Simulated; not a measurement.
# Zr3Ge3Te7, PBE: a self-consistent calculation at fixed positions

Program: an electronic-structure code (development build), plane waves with its own PAW datasets. The system is an isolated atom, molecule or cluster in a periodic box.

## Input

Lengths are in Å, energies in eV and positions fractional. Keys for the starting density, mixing and convergence are left out.

```yaml
crystal:
  lattice:
    - [14.091363, 0.0, 0.0]
    - [0.0, 15.763956, 0.0]
    - [0.0, 0.0, 14.74149]
  atoms:
    - { symbol: Zr, position: [0.655702133, 0.631560757, 0.652339773] }
    - { symbol: Zr, position: [0.508105746, 0.464004745, 0.515704873] }
    - { symbol: Ge, position: [0.675498342, 0.386090576, 0.469172906] }
    - { symbol: Te, position: [0.478952715, 0.548216693, 0.689809465] }
    - { symbol: Te, position: [0.62630144, 0.451102669, 0.671355182] }
    - { symbol: Te, position: [0.633870159, 0.599700563, 0.461188798] }
    - { symbol: Te, position: [0.36893118, 0.60491274, 0.474424519] }
    - { symbol: Ge, position: [0.501132753, 0.709928741, 0.442457064] }
    - { symbol: Zr, position: [0.359259655, 0.310088595, 0.382579606] }
    - { symbol: Te, position: [0.324501658, 0.390248941, 0.555587386] }
    - { symbol: Te, position: [0.477473952, 0.290071259, 0.542555829] }
    - { symbol: Te, position: [0.487370337, 0.438210877, 0.326671063] }
    - { symbol: Ge, position: [0.351539674, 0.551634846, 0.310190535] }
kpoints:
  mp_grid: { grid: [1, 1, 1], shift: [0.0, 0.0, 0.0] }
magnetization:
  spin_polarized: false
scf:
  occupations: { method: gaussian, width: 0.0897 }
  lower_state_search: "off"
hamiltonian:
  pseudopotentials: { kind: paw }
  xc: pbe
basis:
  ecutwfc: 420
```

## Result

- Free energy: -74289.3132 eV per cell, -5714.5626 eV per atom (its zero depends on the PAW datasets)
- Energy extrapolated to zero smearing: -74289.2447 eV per cell
- Valence electrons: 190
- k-points at the start of the run: 1
- Spin: not polarised

Electrons near each atom are the smooth valence density's integral over a sphere (radii in Å: Zr 1.40, Ge 1.40, Te 1.40). The spheres may overlap, only waves up to 11 Å⁻¹ are summed, and the values aren't ionic charges.

| Atom | Electrons |
|---|---|
| Zr 1 | 9.95 |
| Zr 2 | 10.23 |
| Ge 3 | 12.52 |
| Te 4 | 14.20 |
| Te 5 | 14.22 |
| Te 6 | 14.19 |
| Te 7 | 14.25 |
| Ge 8 | 12.75 |
| Zr 9 | 9.96 |
| Te 10 | 14.16 |
| Te 11 | 14.17 |
| Te 12 | 14.20 |
| Ge 13 | 12.69 |

Long-wave Fourier components of the smooth valence density, as its integral over the cell times exp(-iG·r), in electrons:

| h k l | d, Å | Re | Im |
|---|---|---|---|
| 0 1 0 | 15.764 | -136 | -8.45 |
| 0 0 1 | 14.742 | -139 | 0.05 |
| 1 0 0 | 14.091 | -139 | -5.51 |
| 0 1 1 | 10.767 | 93.1 | 5.73 |
| 0 1 -1 | 10.767 | 94.1 | 12.1 |
| 1 1 0 | 10.506 | 87.2 | 4.83 |
| 1 -1 0 | 10.506 | 107 | -2.95 |
| 1 0 1 | 10.186 | 76.6 | 3.30 |
| 1 0 -1 | 10.186 | 123 | 3.76 |
| 1 1 1 | 8.556 | -38.1 | -4.56 |
| 1 1 -1 | 8.556 | -75.0 | -2.26 |
| 1 -1 1 | 8.556 | -55.4 | 11.2 |
| 1 -1 -1 | 8.556 | -91.8 | -2.45 |
| 0 2 0 | 7.882 | 34.8 | 4.03 |

This state isn't known to be the ground state.
